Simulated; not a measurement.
# C2H6, a composed functional: a self-consistent calculation at fixed positions

Program: an electronic-structure code (development build), plane waves with its own PAW datasets. The system is an isolated atom, molecule or cluster in a periodic box.

## Input

Lengths are in Å, energies in eV and positions fractional. Keys for the starting density, mixing and convergence are left out.

```yaml
crystal:
  lattice:
    - [10.774681, 0.0, 0.0]
    - [0.0, 10.803627, 0.0]
    - [0.0, 0.0, 11.097916]
  atoms:
    - { symbol: C, position: [0.537421762, 0.447683588, 0.556387672] }
    - { symbol: C, position: [0.481098551, 0.531960676, 0.455761227] }
    - { symbol: H, position: [0.614891445, 0.391747283, 0.519376474] }
    - { symbol: H, position: [0.466466348, 0.384076764, 0.592073506] }
    - { symbol: H, position: [0.571748291, 0.499974472, 0.626108006] }
    - { symbol: H, position: [0.538902287, 0.615923236, 0.447074648] }
    - { symbol: H, position: [0.482472869, 0.481428547, 0.373891994] }
    - { symbol: H, position: [0.385108555, 0.561269335, 0.484685567] }
kpoints:
  mp_grid: { grid: [1, 1, 1], shift: [0.0, 0.0, 0.0] }
magnetization:
  spin_polarized: false
scf:
  occupations: { method: fixed }
  lower_state_search: "off"
hamiltonian:
  pseudopotentials: { kind: paw }
  xc: { exchange: { b88: 0.68, rpbe: 0.32 }, correlation: lyp }
basis:
  ecutwfc: 420
```

## Result

- Free energy: -601.0572 eV per cell, -75.1321 eV per atom (its zero depends on the PAW datasets)
- Valence electrons: 14
- k-points at the start of the run: 1
- Spin: not polarised

Electrons near each atom are the smooth valence density's integral over a sphere (radii in Å: C 1.06, H 0.66). The spheres may overlap, only waves up to 11 Å⁻¹ are summed, and the values aren't ionic charges.

| Atom | Electrons |
|---|---|
| C 1 | 4.61 |
| C 2 | 4.55 |
| H 3 | 0.86 |
| H 4 | 0.87 |
| H 5 | 0.97 |
| H 6 | 0.87 |
| H 7 | 0.92 |
| H 8 | 0.84 |

Long-wave Fourier components of the smooth valence density, as its integral over the cell times exp(-iG·r), in electrons:

| h k l | d, Å | Re | Im |
|---|---|---|---|
| 0 0 1 | 11.098 | -12.3 | 0.51 |
| 0 1 0 | 10.804 | -12.4 | -0.83 |
| 1 0 0 | 10.775 | -12.7 | 0.78 |
| 0 1 1 | 7.741 | 12.1 | 0.28 |
| 0 1 -1 | 7.741 | 9.68 | 1.04 |
| 1 0 1 | 7.731 | 10.4 | -1.05 |
| 1 0 -1 | 7.731 | 11.9 | -0.25 |
| 1 1 0 | 7.629 | 12.0 | 0.10 |
| 1 -1 0 | 7.629 | 10.6 | -1.33 |
| 1 1 1 | 6.287 | -11.0 | 0.31 |
| 1 1 -1 | 6.287 | -10.2 | -0.43 |
| 1 -1 1 | 6.287 | -7.37 | 1.24 |
| 1 -1 -1 | 6.287 | -11.1 | 0.86 |
| 0 0 2 | 5.549 | 8.24 | -0.72 |

This state isn't known to be the ground state.
